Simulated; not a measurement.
# Co2O2, PBE +U: a self-consistent calculation at fixed positions

Program: an electronic-structure code (development build), plane waves with its own PAW datasets. The cell is a known structure type with other elements put in, at an estimated volume. It was generated, and needn't be a real material.

## Input

Lengths are in Å, energies in eV and positions fractional. Keys for the starting density, mixing and convergence are left out.

```yaml
crystal:
  lattice:
    - [4.29813505, 2.14906753, 2.14906753]
    - [2.14906753, 4.29813505, 2.14906753]
    - [2.14906753, 2.14906753, 4.29813505]
  atoms:
    - { symbol: Co, position: [0.0, 0.0, 0.0], spin: 3.0 }
    - { symbol: Co, position: [0.5, 0.5, 0.5], spin: -3.0 }
    - { symbol: O, position: [0.25, 0.25, 0.25] }
    - { symbol: O, position: [0.75, 0.75, 0.75] }
kpoints:
  mp_grid: { grid: [7, 7, 7], shift: [0.5, 0.5, 0.5] }
magnetization:
  spin_polarized: true
scf:
  occupations: { method: fermi_dirac }
hamiltonian:
  pseudopotentials: { kind: paw }
  xc: pbe
  hubbard:
    projectors: all-electron-ortho-atomic
    sites: [{ species: Co, l: d, u_eff: 2.08 }]
basis:
  ecutwfc: 420
```

## Result

- Free energy: -11383.4520 eV per cell, -2845.8630 eV per atom (its zero depends on the PAW datasets)
- Energy extrapolated to zero smearing: -11383.4520 eV per cell
- Valence electrons: 46
- k-points at the start of the run: 44
- Spin: collinear
- Total spin moment of the cell: about 0.0 μB

Electrons near each atom are the smooth valence density's integral over a sphere (radii in Å: Co 1.39, O 0.95). The spheres may overlap, only waves up to 11 Å⁻¹ are summed, and the values aren't ionic charges. The spin moments are the program's own, from other spheres that don't overlap.

| Atom | Electrons | Spin moment, μB |
|---|---|---|
| Co 1 | 16.43 | 2.50 |
| Co 2 | 16.43 | -2.50 |
| O 3 | 5.73 | 0.00 |
| O 4 | 5.73 | 0.00 |

Long-wave Fourier components of the smooth valence density, as its integral over the cell times exp(-iG·r), in electrons:

| h k l | d, Å | Re | Im |
|---|---|---|---|
| 2 2 2 | 2.482 | 14.8 | 0.00 |
| 0 1 1 | 2.482 | 14.7 | 0.00 |
| 1 0 1 | 2.482 | 14.7 | 0.00 |
| 1 1 0 | 2.482 | 14.7 | 0.00 |
| 1 1 2 | 2.149 | 26.9 | 0.00 |
| 1 2 1 | 2.149 | 26.9 | 0.00 |
| 2 1 1 | 2.149 | 26.9 | 0.00 |
| 2 3 3 | 1.520 | 18.4 | 0.00 |
| 3 3 2 | 1.520 | 18.4 | 0.00 |
| 3 2 3 | 1.520 | 18.4 | 0.00 |
| 0 1 -1 | 1.520 | 18.0 | 0.00 |
| 1 0 -1 | 1.520 | 18.0 | 0.00 |
| 1 -1 0 | 1.520 | 18.0 | 0.00 |
| 3 3 4 | 1.296 | 9.26 | 0.00 |

This state isn't known to be the ground state.
